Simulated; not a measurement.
# Na2Au2O4, PBE: a self-consistent calculation at fixed positions

Program: an electronic-structure code (development build), plane waves with its own PAW datasets. The cell is strained, with displaced atoms. It was generated, and needn't be a real material.

## Input

Lengths are in Å, energies in eV and positions fractional. Keys for the starting density, mixing and convergence are left out.

```yaml
crystal:
  lattice:
    - [3.875815, -0.021474, 0.00866]
    - [1.969255, -5.652985, 0.014692]
    - [-0.012638, 0.010359, -5.652257]
  atoms:
    - { symbol: Na, position: [0.321793, 0.378784, 0.756183] }
    - { symbol: Na, position: [0.691605, 0.620662, 0.257221] }
    - { symbol: Au, position: [0.006026, 0.027268, 0.755612] }
    - { symbol: Au, position: [0.035941, 0.962576, 0.238822] }
    - { symbol: O, position: [0.126176, 0.753355, 0.994429] }
    - { symbol: O, position: [0.908323, 0.233529, 0.485212] }
    - { symbol: O, position: [0.890196, 0.242567, 0.990697] }
    - { symbol: O, position: [0.124113, 0.765277, 0.489103] }
kpoints:
  mp_grid: { grid: [5, 3, 3], shift: [0.0, 0.0, 0.0] }
magnetization:
  spin_polarized: false
scf:
  occupations: { method: fermi_dirac }
  lower_state_search: "off"
hamiltonian:
  pseudopotentials: { kind: paw }
  xc: pbe
basis:
  ecutwfc: 420
```

## Result

- Free energy: -31534.7818 eV per cell, -3941.8477 eV per atom (its zero depends on the PAW datasets)
- Energy extrapolated to zero smearing: -31534.7817 eV per cell
- Valence electrons: 80
- k-points at the start of the run: 23
- Spin: not polarised

Electrons near each atom are the smooth valence density's integral over a sphere (radii in Å: Na 1.40, Au 1.40, O 0.95). The spheres may overlap, only waves up to 11 Å⁻¹ are summed, and the values aren't ionic charges.

| Atom | Electrons |
|---|---|
| Na 1 | 8.33 |
| Na 2 | 8.35 |
| Au 3 | 18.63 |
| Au 4 | 18.81 |
| O 5 | 5.76 |
| O 6 | 5.66 |
| O 7 | 5.77 |
| O 8 | 5.76 |

Long-wave Fourier components of the smooth valence density, as its integral over the cell times exp(-iG·r), in electrons:

| h k l | d, Å | Re | Im |
|---|---|---|---|
| 0 0 1 | 5.652 | 1.67 | -0.35 |
| 0 1 0 | 5.642 | 21.6 | 0.98 |
| 0 1 -1 | 4.000 | -15.0 | -0.45 |
| 0 1 1 | 3.986 | 16.6 | -0.12 |
| 1 1 0 | 3.678 | 35.3 | -3.41 |
| 1 0 0 | 3.653 | 35.5 | -4.41 |
| 1 1 -1 | 3.090 | 11.4 | 0.74 |
| 1 1 1 | 3.075 | -8.80 | 0.88 |
| 1 0 -1 | 3.072 | -9.19 | 0.11 |
| 1 0 1 | 3.064 | 11.0 | -0.79 |
| 0 0 2 | 2.826 | -17.7 | 2.55 |
| 0 2 0 | 2.821 | 3.73 | 1.01 |
| 1 2 0 | 2.714 | 20.3 | -1.14 |
| 1 -1 0 | 2.684 | 21.4 | -2.93 |

This state isn't known to be the ground state.
